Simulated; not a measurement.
# Pr3CeO4I4, PBE: a self-consistent calculation at fixed positions

Program: an electronic-structure code (development build), plane waves with its own PAW datasets. The cell is a crystal's, with a point defect. It was generated, and needn't be a real material.

## Input

Lengths are in Å, energies in eV and positions fractional. Keys for the starting density, mixing and convergence are left out.

```yaml
crystal:
  lattice:
    - [8.371944, -0.036287, 0.147354]
    - [-0.018144, 4.159577, 0.015524]
    - [0.165205, 0.03481, 9.168578]
  atoms:
    - { symbol: Pr, position: [0.006014, 0.497448, 0.129952] }
    - { symbol: Pr, position: [0.499446, 0.496005, 0.137357] }
    - { symbol: Pr, position: [0.253259, 0.003709, 0.868526] }
    - { symbol: Ce, position: [0.746586, 0.998932, 0.871646] }
    - { symbol: O, position: [0.002137, 0.012466, 0.002453] }
    - { symbol: O, position: [0.497397, 0.006855, 0.994624] }
    - { symbol: O, position: [0.258032, 0.498663, 0.995738] }
    - { symbol: O, position: [0.750535, 0.491058, 0.004719] }
    - { symbol: I, position: [0.001915, 0.503971, 0.673387] }
    - { symbol: I, position: [0.502839, 0.497919, 0.673926] }
    - { symbol: I, position: [0.247851, 0.003982, 0.332038] }
    - { symbol: I, position: [0.748624, 0.987739, 0.327739] }
kpoints:
  mp_grid: { grid: [2, 4, 2], shift: [0.5, 0.5, 0.5] }
magnetization:
  spin_polarized: false
scf:
  occupations: { method: fermi_dirac }
  lower_state_search: "off"
hamiltonian:
  pseudopotentials: { kind: paw }
  xc: pbe
basis:
  ecutwfc: 420
```

## Result

- Free energy: -59720.4681 eV per cell, -4976.7057 eV per atom (its zero depends on the PAW datasets)
- Energy extrapolated to zero smearing: -59719.5714 eV per cell
- Valence electrons: 143
- k-points at the start of the run: 8
- Spin: not polarised

Electrons near each atom are the smooth valence density's integral over a sphere (radii in Å: Pr 1.40, Ce 1.40, O 0.95, I 1.40). The spheres may overlap, only waves up to 11 Å⁻¹ are summed, and the values aren't ionic charges.

| Atom | Electrons |
|---|---|
| Pr 1 | 10.40 |
| Pr 2 | 10.38 |
| Pr 3 | 10.41 |
| Ce 4 | 9.30 |
| O 5 | 5.65 |
| O 6 | 5.66 |
| O 7 | 5.65 |
| O 8 | 5.65 |
| I 9 | 15.12 |
| I 10 | 15.13 |
| I 11 | 15.12 |
| I 12 | 15.12 |

Long-wave Fourier components of the smooth valence density, as its integral over the cell times exp(-iG·r), in electrons:

| h k l | d, Å | Re | Im |
|---|---|---|---|
| 0 0 1 | 9.164 | 24.1 | -0.68 |
| 1 0 0 | 8.368 | -0.66 | -1.57 |
| 1 0 1 | 6.292 | 0.76 | -1.08 |
| 1 0 -1 | 6.072 | -1.32 | -0.39 |
| 0 0 2 | 4.582 | -10.7 | -0.14 |
| 2 0 0 | 4.184 | 1.07 | -1.25 |
| 0 1 0 | 4.159 | -1.11 | -0.65 |
| 1 0 2 | 4.081 | 2.29 | -1.31 |
| 1 0 -2 | 3.960 | -1.19 | 0.52 |
| 2 0 1 | 3.858 | 0.71 | 22.8 |
| 0 1 1 | 3.799 | -0.64 | -23.2 |
| 0 1 -1 | 3.776 | -1.24 | 20.0 |
| 2 0 -1 | 3.756 | 1.20 | -21.0 |
| 1 -1 0 | 3.738 | 1.21 | -1.33 |

This state isn't known to be the ground state.
